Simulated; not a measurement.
# PtCoO2, B3LYP: a self-consistent calculation at fixed positions

Program: an electronic-structure code (development build), plane waves with its own PAW datasets. The cell is a known structure type with other elements put in, then strained and with its atoms displaced. It was generated, and needn't be a real material.

## Input

Lengths are in Å, energies in eV and positions fractional. Keys for the starting density, mixing and convergence are left out.

```yaml
crystal:
  lattice:
    - [1.425122, 2.459801, -0.00313]
    - [-1.436412, 2.466319, -0.002307]
    - [0.002039, -1.648615, 5.999066]
  atoms:
    - { symbol: Pt, position: [0.882916, 0.976309, 0.983475], spin: 0.0 }
    - { symbol: Co, position: [0.516476, 0.605149, 0.528706], spin: 3.0 }
    - { symbol: O, position: [0.027484, 0.118174, 0.336305], spin: 0.0 }
    - { symbol: O, position: [0.944507, 0.942136, 0.68276], spin: 0.0 }
kpoints:
  mp_grid: { grid: [4, 4, 2], shift: [0, 0, 0] }
magnetization:
  spin_polarized: true
scf:
  occupations: { method: gaussian, width: 0.0306 }
hamiltonian:
  pseudopotentials: { kind: paw }
  xc: b3lyp
basis:
  ecutwfc: 420
```

## Result

The hybrid ran on the mesh above. Its free energy and density were then corrected to a 7×7×3 mesh, by adding the change that a BLYP run showed between the two meshes.

- Free energy: -18804.7384 eV per cell, -4701.1846 eV per atom (its zero depends on the PAW datasets)
- Valence electrons: 47
- k-points at the start of the run: 20
- Spin: collinear
- Total spin moment of the cell: about 0.0 μB

Electrons near each atom are the smooth valence density's integral over a sphere (radii in Å: Pt 1.40, Co 1.39, O 0.95). The spheres may overlap, only waves up to 11 Å⁻¹ are summed, and the values aren't ionic charges. The spin moments are the program's own, from other spheres that don't overlap.

| Atom | Electrons | Spin moment, μB |
|---|---|---|
| Pt 1 | 17.14 | 0.01 |
| Co 2 | 17.80 | 0.15 |
| O 3 | 5.73 | -0.03 |
| O 4 | 5.90 | -0.02 |

Long-wave Fourier components of the smooth valence density, as its integral over the cell times exp(-iG·r), in electrons:

| h k l | d, Å | Re | Im |
|---|---|---|---|
| 0 0 1 | 5.997 | -4.81 | 4.64 |
| 0 0 2 | 2.999 | 17.3 | -1.47 |
| 0 1 0 | 2.456 | 6.10 | 6.91 |
| 1 0 0 | 2.446 | 2.58 | 7.57 |
| 1 1 -1 | 2.441 | -0.73 | 12.0 |
| 0 1 -1 | 2.390 | 18.5 | -4.75 |
| 1 0 -1 | 2.382 | 16.0 | 5.49 |
| 1 1 0 | 2.374 | 18.0 | -1.72 |
| 0 1 1 | 2.171 | 8.22 | -4.38 |
| 1 0 1 | 2.163 | 10.1 | 2.36 |
| 1 1 -2 | 2.162 | 8.51 | 0.43 |
| 0 1 -2 | 2.042 | -8.30 | 2.86 |
| 1 0 -2 | 2.038 | -8.21 | -0.08 |
| 1 1 1 | 2.030 | -7.99 | 14.3 |

This state isn't known to be the ground state. A hybrid can settle in a wrong state on a partly filled d or f shell, so these values are doubtful.
